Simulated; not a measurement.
# BaCoC2O6, PBE with on-site exact exchange: a self-consistent calculation at fixed positions

Program: an electronic-structure code (development build), plane waves with its own PAW datasets. The cell is a known structure type with other elements put in, at an estimated volume. It was generated, and needn't be a real material.

## Input

Lengths are in Å, energies in eV and positions fractional. Keys for the starting density, mixing and convergence are left out.

```yaml
crystal:
  lattice:
    - [4.97372206, 0.0, 0.0]
    - [-2.48686053, 4.30737035, 0.0]
    - [-2.48686053, 1.43578643, 5.54177836]
  symmetry: { detect: false, time_reversal: true }
  atoms:
    - { symbol: Ba, position: [0.0, 0.0, 0.0] }
    - { symbol: Co, position: [0.5, 0.5, 0.5], spin: 3.0 }
    - { symbol: C, position: [0.242, 0.758, 0.726] }
    - { symbol: C, position: [0.758, 0.242, 0.274] }
    - { symbol: O, position: [0.441, 0.669, 0.726] }
    - { symbol: O, position: [0.331, 0.046, 0.726] }
    - { symbol: O, position: [0.954, 0.559, 0.726] }
    - { symbol: O, position: [0.669, 0.441, 0.274] }
    - { symbol: O, position: [0.046, 0.331, 0.274] }
    - { symbol: O, position: [0.559, 0.954, 0.274] }
kpoints:
  mp_grid: { grid: [4, 4, 3], shift: [0.5, 0.5, 0.5] }
magnetization:
  spin_polarized: true
scf:
  occupations: { method: cold, width: 0.1701 }
  lower_state_search: standard
hamiltonian:
  pseudopotentials: { kind: paw }
  xc: pbe
  hubbard:
    projectors: all-electron-ortho-atomic
    sites: [{ species: Co, l: d, exx: { coeff: 0.16 } }]
basis:
  ecutwfc: 420
```

## Result

- Free energy: -14978.3671 eV per cell, -1497.8367 eV per atom (its zero depends on the PAW datasets)
- Energy extrapolated to zero smearing: -14978.3671 eV per cell
- Valence electrons: 71
- k-points at the start of the run: 24
- Spin: collinear
- Total spin moment of the cell: about 3.0 μB

Electrons near each atom are the smooth valence density's integral over a sphere (radii in Å: Ba 1.40, Co 1.39, C 1.06, O 0.95). The spheres may overlap, only waves up to 11 Å⁻¹ are summed, and the values aren't ionic charges. The spin moments are the program's own, from other spheres that don't overlap.

| Atom | Electrons | Spin moment, μB |
|---|---|---|
| Ba 1 | 7.37 | 0.00 |
| Co 2 | 16.38 | 2.61 |
| C 3 | 6.18 | 0.01 |
| C 4 | 6.18 | 0.01 |
| O 5 | 6.02 | 0.02 |
| O 6 | 6.02 | 0.02 |
| O 7 | 6.02 | 0.02 |
| O 8 | 6.02 | 0.02 |
| O 9 | 6.02 | 0.02 |
| O 10 | 6.02 | 0.02 |

Eigenvalues of the Hubbard occupation matrices (spin up; spin down):

- Co 2 3d: 0.99 0.99 1.00 1.00 1.00; 0.04 0.10 0.10 0.99 0.99

Long-wave Fourier components of the smooth valence density, as its integral over the cell times exp(-iG·r), in electrons:

| h k l | d, Å | Re | Im |
|---|---|---|---|
| 0 0 1 | 5.542 | -14.1 | 0.00 |
| 0 1 0 | 4.170 | -13.2 | 0.00 |
| 1 0 0 | 4.170 | -13.2 | 0.00 |
| 1 -1 -1 | 4.170 | -13.2 | 0.00 |
| 1 0 -1 | 3.824 | 4.88 | 0.01 |
| 1 -1 0 | 3.824 | 4.91 | 0.00 |
| 0 1 1 | 3.824 | 4.88 | 0.01 |
| 0 1 -1 | 2.991 | 28.8 | 0.00 |
| 1 0 1 | 2.991 | 28.8 | 0.00 |
| 1 -1 -2 | 2.991 | 28.7 | 0.00 |
| 0 0 2 | 2.771 | -13.2 | 0.00 |
| 1 -1 1 | 2.632 | -2.23 | 0.00 |
| 1 0 -2 | 2.632 | -2.15 | 0.00 |
| 0 1 2 | 2.632 | -2.15 | 0.00 |

This state isn't known to be the ground state.
